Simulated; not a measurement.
# F6TiK2, LDA: a self-consistent calculation at fixed positions

Program: an electronic-structure code (development build), plane waves with its own PAW datasets. The cell is a slab in vacuum. It was generated, and needn't be a real material.

## Input

Lengths are in Å, energies in eV and positions fractional. Keys for the starting density, mixing and convergence are left out.

```yaml
crystal:
  lattice:
    - [7.416259, 0.0, 0.0]
    - [-2.230217, 5.286444, 0.0]
    - [0.0, 0.0, 15.004017]
  atoms:
    - { symbol: F, position: [0.711032, 0.614921, 0.19697] }
    - { symbol: F, position: [0.768173, 0.104772, 0.19271] }
    - { symbol: F, position: [0.490801, 0.757059, 0.094806] }
    - { symbol: F, position: [0.801789, 0.153507, 0.022943] }
    - { symbol: F, position: [0.058998, 0.03529, 0.116228] }
    - { symbol: F, position: [0.815079, 0.691787, 0.01322] }
    - { symbol: Ti, position: [0.790633, 0.888492, 0.116095] }
    - { symbol: K, position: [0.064127, 0.525517, 0.119519] }
    - { symbol: K, position: [0.426694, 0.234195, 0.106778] }
kpoints:
  mp_grid: { grid: [3, 4, 1], shift: [0.0, 0.0, 0.0] }
magnetization:
  spin_polarized: true
  magnetic_field: 5.54
scf:
  occupations: { method: fermi_dirac }
hamiltonian:
  pseudopotentials: { kind: paw }
  xc: lda
basis:
  ecutwfc: 420
```

## Result

- Free energy: -10215.5530 eV per cell, -1135.0614 eV per atom (its zero depends on the PAW datasets)
- Energy extrapolated to zero smearing: -10215.5530 eV per cell
- Valence electrons: 72
- k-points at the start of the run: 7
- Spin: collinear, with every site's spin moment under 0.01 μB

Electrons near each atom are the smooth valence density's integral over a sphere (radii in Å: F 0.96, Ti 1.40, K 1.40). The spheres may overlap, only waves up to 11 Å⁻¹ are summed, and the values aren't ionic charges.

| Atom | Electrons |
|---|---|
| F 1 | 6.67 |
| F 2 | 6.72 |
| F 3 | 6.65 |
| F 4 | 6.63 |
| F 5 | 6.72 |
| F 6 | 6.63 |
| Ti 7 | 12.25 |
| K 8 | 7.80 |
| K 9 | 7.79 |

Long-wave Fourier components of the smooth valence density, as its integral over the cell times exp(-iG·r), in electrons:

| h k l | d, Å | Re | Im |
|---|---|---|---|
| 0 0 1 | 15.004 | 51.3 | -42.1 |
| 0 0 2 | 7.502 | 9.72 | -50.8 |
| 1 0 0 | 6.833 | 6.28 | 27.1 |
| 1 0 1 | 6.219 | 19.8 | 15.3 |
| 1 0 -1 | 6.219 | -9.20 | 19.8 |
| 1 -1 0 | 5.294 | 12.1 | 8.86 |
| 0 1 0 | 5.286 | 9.40 | 6.53 |
| 1 0 2 | 5.052 | 14.3 | -1.33 |
| 1 0 -2 | 5.052 | -8.64 | 4.91 |
| 0 0 3 | 5.001 | -16.9 | -28.7 |
| 1 -1 1 | 4.992 | 14.1 | -1.41 |
| 1 -1 -1 | 4.992 | 2.44 | 14.0 |
| 0 1 1 | 4.986 | 10.7 | -0.38 |
| 0 1 -1 | 4.986 | 4.13 | 10.5 |

This state isn't known to be the ground state.
